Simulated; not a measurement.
# K4O4Ag4, r2SCAN: a self-consistent calculation at fixed positions

Program: an electronic-structure code (development build), plane waves with its own PAW datasets. The cell is a known structure type with other elements put in, at an estimated volume, with no exact symmetry. It was generated, and needn't be a real material.

## Input

Lengths are in Å, energies in eV and positions fractional. Keys for the starting density, mixing and convergence are left out.

```yaml
crystal:
  lattice:
    - [0.11812775, -0.04039964, 5.57154484]
    - [5.01931456, -5.07660116, 2.92978628]
    - [5.0046908, 5.18010616, -2.71516052]
  atoms:
    - { symbol: K, position: [0.767978, 0.193396, 0.176204] }
    - { symbol: K, position: [0.037558, 0.17399, 0.802492] }
    - { symbol: K, position: [0.758032, 0.825319, 0.81103] }
    - { symbol: K, position: [0.399716, 0.825724, 0.165522] }
    - { symbol: O, position: [0.244855, 0.197509, 0.191588] }
    - { symbol: O, position: [0.521027, 0.205614, 0.797385] }
    - { symbol: O, position: [0.25762, 0.811925, 0.79976] }
    - { symbol: O, position: [0.936118, 0.800259, 0.202671] }
    - { symbol: Ag, position: [0.380515, 0.216224, 0.497502] }
    - { symbol: Ag, position: [0.392228, 0.517232, 0.784637] }
    - { symbol: Ag, position: [0.118606, 0.795805, 0.511308] }
    - { symbol: Ag, position: [0.083554, 0.508712, 0.196829] }
kpoints:
  mp_grid: { grid: [4, 3, 3], shift: [0.0, 0.5, 0.5] }
magnetization:
  spin_polarized: false
scf:
  occupations: { method: fermi_dirac, width: 0.0543 }
  lower_state_search: "off"
hamiltonian:
  pseudopotentials: { kind: paw }
  xc: r2scan
basis:
  ecutwfc: 500
```

## Result

- Free energy: -38859.4040 eV per cell, -3238.2837 eV per atom (its zero depends on the PAW datasets)
- Energy extrapolated to zero smearing: -38859.4040 eV per cell
- Valence electrons: 136
- k-points at the start of the run: 19
- Spin: not polarised

Electrons near each atom are the smooth valence density's integral over a sphere (radii in Å: K 1.40, O 0.95, Ag 1.40). The spheres may overlap, only waves up to 11 Å⁻¹ are summed, and the values aren't ionic charges.

| Atom | Electrons |
|---|---|
| K 1 | 7.85 |
| K 2 | 7.87 |
| K 3 | 7.85 |
| K 4 | 7.87 |
| O 5 | 5.54 |
| O 6 | 5.53 |
| O 7 | 5.60 |
| O 8 | 5.55 |
| Ag 9 | 18.01 |
| Ag 10 | 18.07 |
| Ag 11 | 18.06 |
| Ag 12 | 18.08 |

Long-wave Fourier components of the smooth valence density, as the integral over the cell of the density times exp(-iG·r), in electrons:

| h k l | d, Å | Re | Im |
|---|---|---|---|
| 0 0 1 | 7.227 | -5.01 | 2.51 |
| 0 1 0 | 7.077 | -5.03 | 1.92 |
| 0 1 -1 | 5.107 | -7.33 | 0.18 |
| 0 1 1 | 5.008 | -11.8 | 2.21 |
| 1 1 0 | 4.957 | 2.64 | 33.4 |
| 1 1 -1 | 4.920 | 0.45 | -40.2 |
| 1 0 0 | 4.858 | 3.17 | -40.2 |
| 1 0 -1 | 4.780 | -0.56 | 41.2 |
| 0 0 2 | 3.614 | -27.2 | -6.96 |
| 1 1 1 | 3.572 | -2.09 | 10.5 |
| 1 2 -1 | 3.562 | 2.32 | -8.58 |
| 1 2 0 | 3.559 | 0.37 | 8.87 |
| 1 0 1 | 3.551 | 3.23 | -6.80 |
| 0 2 0 | 3.539 | -27.1 | -1.05 |

This state isn't known to be the ground state.
